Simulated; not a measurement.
# Zn2O2, r2SCAN: a self-consistent calculation at fixed positions

Program: an electronic-structure code (development build), plane waves with its own PAW datasets. The cell is strained, with displaced atoms. It was generated, and needn't be a real material.

## Input

Lengths are in Å, energies in eV and positions fractional. Keys for the starting density, mixing and convergence are left out.

```yaml
crystal:
  lattice:
    - [3.301509, 0.000164, -0.002474]
    - [-1.650612, 2.859007, -0.000874]
    - [-0.003957, -0.003899, 5.281515]
  atoms:
    - { symbol: Zn, position: [0.324531, 0.665138, 0.006492] }
    - { symbol: Zn, position: [0.655755, 0.323075, 0.495286] }
    - { symbol: O, position: [0.337282, 0.668823, 0.385758] }
    - { symbol: O, position: [0.660956, 0.330133, 0.87905] }
kpoints:
  mp_grid: { grid: [6, 6, 4], shift: [0.0, 0.0, 0.5] }
magnetization:
  spin_polarized: false
scf:
  occupations: { method: methfessel_paxton, width: 0.1541 }
  lower_state_search: "off"
hamiltonian:
  pseudopotentials: { kind: paw }
  xc: r2scan
basis:
  ecutwfc: 500
```

## Result

- Free energy: -7789.7650 eV per cell, -1947.4413 eV per atom (its zero depends on the PAW datasets)
- Energy extrapolated to zero smearing: -7789.7650 eV per cell
- Valence electrons: 36
- k-points at the start of the run: 72
- Spin: not polarised

Electrons near each atom are the smooth valence density's integral over a sphere (radii in Å: Zn 1.40, O 0.95). The spheres may overlap, only waves up to 11 Å⁻¹ are summed, and the values aren't ionic charges.

| Atom | Electrons |
|---|---|
| Zn 1 | 11.56 |
| Zn 2 | 11.64 |
| O 3 | 5.73 |
| O 4 | 5.71 |

Long-wave Fourier components of the smooth valence density, as its integral over the cell times exp(-iG·r), in electrons:

| h k l | d, Å | Re | Im |
|---|---|---|---|
| 0 0 1 | 5.282 | -0.15 | -0.54 |
| 1 0 0 | 2.859 | -12.9 | -0.54 |
| 0 1 0 | 2.859 | -12.1 | -0.30 |
| 1 -1 0 | 2.859 | -12.8 | -0.22 |
| 0 0 2 | 2.641 | 16.4 | 8.05 |
| 1 0 -1 | 2.517 | 5.46 | -8.34 |
| 0 1 -1 | 2.516 | -5.14 | 8.07 |
| 1 -1 -1 | 2.515 | -4.96 | 7.70 |
| 1 -1 1 | 2.514 | 4.45 | 8.18 |
| 0 1 1 | 2.513 | 4.29 | 8.51 |
| 1 0 1 | 2.512 | -3.76 | -7.97 |
| 1 0 -2 | 1.942 | -5.90 | 2.37 |
| 0 1 -2 | 1.941 | -7.10 | 2.63 |
| 1 -1 -2 | 1.940 | -7.61 | 2.71 |

This state isn't known to be the ground state.
